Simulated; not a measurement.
# C4Tb2, PBE +U: a self-consistent calculation at fixed positions

Program: an electronic-structure code (development build), plane waves with its own PAW datasets. The cell is strained, with displaced atoms. It was generated, and needn't be a real material.

## Input

Lengths are in Å, energies in eV and positions fractional. Keys for the starting density, mixing and convergence are left out.

```yaml
crystal:
  lattice:
    - [-1.792604, 5.604281, 3.307966]
    - [3.718253, 0.040731, 0.006431]
    - [1.874066, 1.864859, -3.253936]
  atoms:
    - { symbol: C, position: [0.198119, 0.387295, 0.420349] }
    - { symbol: C, position: [0.700141, 0.358366, 0.918646] }
    - { symbol: C, position: [0.297664, 0.610954, 0.088845] }
    - { symbol: C, position: [0.799187, 0.596177, 0.600512] }
    - { symbol: Tb, position: [0.007016, 0.995369, 0.998277], spin: 6.0 }
    - { symbol: Tb, position: [0.495438, 0.993831, 0.49434], spin: -6.0 }
kpoints:
  mp_grid: { grid: [3, 6, 5], shift: [0.5, 0.0, 0.0] }
magnetization:
  spin_polarized: true
scf:
  occupations: { method: gaussian, width: 0.0499 }
hamiltonian:
  pseudopotentials: { kind: paw }
  xc: pbe
  hubbard:
    projectors: all-electron-ortho-atomic
    sites: [{ species: Tb, l: f, u: 8.27, j: 0.46 }]
total_charge: 1
basis:
  ecutwfc: 420
```

## Result

- Free energy: -20902.3145 eV per cell, -3483.7191 eV per atom (its zero depends on the PAW datasets)
- Energy extrapolated to zero smearing: -20902.3142 eV per cell
- Valence electrons: 53
- k-points at the start of the run: 46
- Spin: collinear
- Total spin moment of the cell: about 0.0 μB

Electrons near each atom are the smooth valence density's integral over a sphere (radii in Å: C 1.06, Tb 1.40). The spheres may overlap, only waves up to 11 Å⁻¹ are summed, and the values aren't ionic charges. The spin moments are the program's own, from other spheres that don't overlap.

| Atom | Electrons | Spin moment, μB |
|---|---|---|
| C 1 | 3.91 | -0.01 |
| C 2 | 3.96 | 0.01 |
| C 3 | 3.91 | 0.01 |
| C 4 | 3.96 | -0.01 |
| Tb 5 | 16.52 | 5.96 |
| Tb 6 | 16.51 | -5.97 |

Long-wave Fourier components of the smooth valence density, as its integral over the cell times exp(-iG·r), in electrons:

| h k l | d, Å | Re | Im |
|---|---|---|---|
| 1 0 0 | 6.525 | 0.07 | -1.20 |
| 0 0 1 | 3.743 | 0.11 | -0.12 |
| 1 0 -1 | 3.270 | 26.3 | -0.65 |
| 2 0 0 | 3.263 | 16.0 | -0.50 |
| 0 1 1 | 3.245 | 0.56 | -0.55 |
| 0 1 0 | 3.236 | 16.7 | 0.28 |
| 1 -1 -1 | 3.228 | 15.9 | -1.37 |
| 1 0 1 | 3.223 | 16.5 | 0.66 |
| 1 -1 0 | 3.197 | -0.72 | -0.62 |
| 1 1 0 | 2.672 | 0.27 | -0.69 |
| 1 1 1 | 2.664 | 29.0 | 1.33 |
| 2 -1 -1 | 2.635 | -0.39 | -1.43 |
| 2 -1 0 | 2.606 | 28.2 | -1.47 |
| 2 0 -1 | 2.480 | -0.05 | -1.00 |

This state isn't known to be the ground state. An open f shell has many self-consistent states, and a run often ends in a higher one.
